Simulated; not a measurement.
# CdHgBr3, r2SCAN: a self-consistent calculation at fixed positions

Program: an electronic-structure code (development build), plane waves with its own PAW datasets. The cell is a known structure type with other elements put in, then strained and with its atoms displaced. It was generated, and needn't be a real material.

## Input

Lengths are in Å, energies in eV and positions fractional. Keys for the starting density, mixing and convergence are left out.

```yaml
crystal:
  lattice:
    - [5.387891, -0.015402, -0.032669]
    - [-0.015402, 5.515878, -0.034428]
    - [-0.032669, -0.034428, 5.319298]
  atoms:
    - { symbol: Cd, position: [0.984225, 0.010803, 0.026507] }
    - { symbol: Hg, position: [0.468405, 0.506144, 0.462658] }
    - { symbol: Br, position: [0.007019, 0.530999, 0.496901] }
    - { symbol: Br, position: [0.503938, 0.028368, 0.486778] }
    - { symbol: Br, position: [0.497849, 0.50399, 0.013046] }
kpoints:
  mp_grid: { grid: [4, 3, 4], shift: [0.5, 0.5, 0.0] }
magnetization:
  spin_polarized: false
scf:
  occupations: { method: fermi_dirac, width: 0.0848 }
  lower_state_search: "off"
hamiltonian:
  pseudopotentials: { kind: paw }
  xc: r2scan
basis:
  ecutwfc: 500
```

## Result

- Free energy: -30475.2940 eV per cell, -6095.0588 eV per atom (its zero depends on the PAW datasets)
- Energy extrapolated to zero smearing: -30475.2597 eV per cell
- Valence electrons: 61
- k-points at the start of the run: 24
- Spin: not polarised

Electrons near each atom are the smooth valence density's integral over a sphere (radii in Å: Cd 1.40, Hg 1.40, Br 1.40). The spheres may overlap, only waves up to 11 Å⁻¹ are summed, and the values aren't ionic charges.

| Atom | Electrons |
|---|---|
| Cd 1 | 18.37 |
| Hg 2 | 18.64 |
| Br 3 | 6.13 |
| Br 4 | 6.08 |
| Br 5 | 6.18 |

Long-wave Fourier components of the smooth valence density, as its integral over the cell times exp(-iG·r), in electrons:

| h k l | d, Å | Re | Im |
|---|---|---|---|
| 0 1 0 | 5.516 | -5.10 | -0.30 |
| 1 0 0 | 5.388 | -4.77 | -1.81 |
| 0 0 1 | 5.319 | -4.75 | -7.75 |
| 1 -1 0 | 3.865 | 25.4 | 4.92 |
| 0 1 -1 | 3.853 | 25.3 | -2.51 |
| 1 1 0 | 3.843 | 25.9 | 4.59 |
| 1 0 -1 | 3.808 | 25.2 | 2.91 |
| 0 1 1 | 3.804 | 25.0 | -0.56 |
| 1 0 1 | 3.762 | 24.3 | 5.71 |
| 1 1 -1 | 3.141 | 9.72 | 2.23 |
| 1 -1 1 | 3.127 | 11.4 | -4.77 |
| 1 -1 -1 | 3.127 | 9.32 | 5.48 |
| 1 1 1 | 3.089 | 10.7 | -8.09 |
| 0 2 0 | 2.758 | 31.0 | -4.48 |

This state isn't known to be the ground state.
